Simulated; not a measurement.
# S8Tl4Au2P2, PBE: a self-consistent calculation at fixed positions

Program: an electronic-structure code (development build), plane waves with its own PAW datasets. The cell is a slab in vacuum. It was generated, and needn't be a real material.

## Input

Lengths are in Å, energies in eV and positions fractional. Keys for the starting density, mixing and convergence are left out.

```yaml
crystal:
  lattice:
    - [6.696263, 0.0, 0.0]
    - [-0.284531, -11.577757, 0.0]
    - [0.0, 0.0, 15.33018]
  atoms:
    - { symbol: S, position: [0.858015, 0.114437, 0.1304] }
    - { symbol: S, position: [0.083921, 0.610713, 0.154803] }
    - { symbol: S, position: [0.07764, 0.425128, 0.340446] }
    - { symbol: S, position: [0.86888, 0.903432, 0.32942] }
    - { symbol: Tl, position: [0.414254, 0.133469, 0.019353] }
    - { symbol: Tl, position: [0.5451, 0.760317, 0.089188] }
    - { symbol: S, position: [0.268771, 0.362768, 0.146494] }
    - { symbol: S, position: [0.670543, 0.154869, 0.318294] }
    - { symbol: Au, position: [0.992316, 0.930824, 0.065058] }
    - { symbol: Au, position: [0.944612, 0.772119, 0.225224] }
    - { symbol: P, position: [0.24003, 0.492304, 0.241741] }
    - { symbol: P, position: [0.693871, 0.035323, 0.249367] }
    - { symbol: Tl, position: [0.769037, 0.384452, 0.163889] }
    - { symbol: Tl, position: [0.191382, 0.152003, 0.31526] }
    - { symbol: S, position: [0.520137, 0.565774, 0.266855] }
    - { symbol: S, position: [0.40408, 0.950982, 0.207145] }
kpoints:
  mp_grid: { grid: [3, 2, 1], shift: [0.0, 0.5, 0.0] }
magnetization:
  spin_polarized: false
scf:
  occupations: { method: methfessel_paxton, width: 0.0953 }
  lower_state_search: "off"
hamiltonian:
  pseudopotentials: { kind: paw }
  xc: pbe
basis:
  ecutwfc: 420
```

## Result

- Free energy: -80803.4159 eV per cell, -5050.2135 eV per atom (its zero depends on the PAW datasets)
- Energy extrapolated to zero smearing: -80803.4186 eV per cell
- Valence electrons: 148
- k-points at the start of the run: 3
- Spin: not polarised

Electrons near each atom are the smooth valence density's integral over a sphere (radii in Å: S 1.32, Tl 1.40, Au 1.40, P 1.39). The spheres may overlap, only waves up to 11 Å⁻¹ are summed, and the values aren't ionic charges.

| Atom | Electrons |
|---|---|
| S 1 | 5.16 |
| S 2 | 5.34 |
| S 3 | 5.37 |
| S 4 | 5.31 |
| Tl 5 | 11.07 |
| Tl 6 | 11.10 |
| S 7 | 5.32 |
| S 8 | 5.76 |
| Au 9 | 17.63 |
| Au 10 | 17.88 |
| P 11 | 5.32 |
| P 12 | 5.40 |
| Tl 13 | 11.12 |
| Tl 14 | 11.10 |
| S 15 | 5.30 |
| S 16 | 5.17 |

Long-wave Fourier components of the smooth valence density, as the integral over the cell of the density times exp(-iG·r), in electrons:

| h k l | d, Å | Re | Im |
|---|---|---|---|
| 0 0 1 | 15.330 | 48.0 | -107 |
| 0 1 0 | 11.578 | 24.9 | 5.23 |
| 0 1 1 | 9.239 | 21.8 | 1.43 |
| 0 1 -1 | 9.239 | 9.56 | 17.8 |
| 0 0 2 | 7.665 | -32.3 | -37.3 |
| 1 0 0 | 6.694 | 20.4 | 4.33 |
| 0 1 2 | 6.391 | 32.7 | -5.68 |
| 0 1 -2 | 6.391 | -1.93 | -3.63 |
| 1 0 1 | 6.135 | 6.15 | -16.9 |
| 1 0 -1 | 6.135 | -6.78 | 23.2 |
| 1 -1 0 | 5.858 | 19.9 | -11.3 |
| 0 2 0 | 5.789 | -1.15 | 5.91 |
| 1 1 0 | 5.734 | -4.16 | 18.4 |
| 1 -1 1 | 5.472 | 1.41 | -22.4 |

This state isn't known to be the ground state.
